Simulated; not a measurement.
# Ti2Ge2Dy2SmS, r2SCAN: a self-consistent calculation at fixed positions

Program: an electronic-structure code (development build), plane waves with its own PAW datasets. The cell is a stack of two films. It was generated, and needn't be a real material.

## Input

Lengths are in Å, energies in eV and positions fractional. Keys for the starting density, mixing and convergence are left out.

```yaml
crystal:
  lattice:
    - [4.095792, -0.012949, -0.039785]
    - [0.012949, -4.105066, -0.089102]
    - [-0.110748, 0.248029, 11.777707]
  atoms:
    - { symbol: Ti, position: [0.988828, 0.751124, 0.093204] }
    - { symbol: Ti, position: [0.51049, 0.254191, 0.117374] }
    - { symbol: Ge, position: [0.042518, 0.300313, 0.269847] }
    - { symbol: Ge, position: [0.501186, 0.798728, 0.591959] }
    - { symbol: Dy, position: [0.998997, 0.265667, 0.534947] }
    - { symbol: Dy, position: [0.466324, 0.800562, 0.331279] }
    - { symbol: Sm, position: [0.731637, 0.58447, 0.819847] }
    - { symbol: S, position: [0.130129, 0.109309, 0.823251] }
kpoints:
  mp_grid: { grid: [5, 5, 2], shift: [0.0, 0.5, 0.5] }
magnetization:
  spin_polarized: false
scf:
  occupations: { method: gaussian, width: 0.0763 }
  lower_state_search: standard
hamiltonian:
  pseudopotentials: { kind: paw }
  xc: r2scan
basis:
  ecutwfc: 500
```

## Result

- Free energy: -44004.5524 eV per cell, -5500.5690 eV per atom (its zero depends on the PAW datasets)
- Energy extrapolated to zero smearing: -44004.4878 eV per cell
- Valence electrons: 114
- k-points at the start of the run: 25
- Spin: not polarised

Electrons near each atom are the smooth valence density's integral over a sphere (radii in Å: Ti 1.40, Ge 1.40, Dy 1.40, Sm 1.40, S 1.32). The spheres may overlap, only waves up to 11 Å⁻¹ are summed, and the values aren't ionic charges.

| Atom | Electrons |
|---|---|
| Ti 1 | 10.61 |
| Ti 2 | 10.71 |
| Ge 3 | 13.19 |
| Ge 4 | 12.99 |
| Dy 5 | 17.80 |
| Dy 6 | 17.86 |
| Sm 7 | 13.73 |
| S 8 | 5.37 |

Long-wave Fourier components of the smooth valence density, as its integral over the cell times exp(-iG·r), in electrons:

| h k l | d, Å | Re | Im |
|---|---|---|---|
| 0 0 1 | 11.768 | -14.1 | -13.9 |
| 0 0 2 | 5.884 | -6.98 | -6.81 |
| 0 1 0 | 4.102 | -3.57 | 2.57 |
| 1 0 0 | 4.095 | 1.25 | 3.38 |
| 0 1 -1 | 3.926 | -1.43 | 6.65 |
| 0 0 3 | 3.923 | -12.2 | 12.2 |
| 1 0 -1 | 3.891 | 14.3 | 4.62 |
| 1 0 1 | 3.845 | -10.1 | 7.33 |
| 0 1 1 | 3.823 | -10.5 | -2.72 |
| 0 1 -2 | 3.435 | 12.7 | -1.31 |
| 1 0 -2 | 3.391 | 8.26 | 3.47 |
| 1 0 2 | 3.332 | 5.80 | -3.65 |
| 0 1 2 | 3.300 | -3.07 | -8.61 |
| 0 0 4 | 2.942 | -10.1 | -49.8 |

This state isn't known to be the ground state.
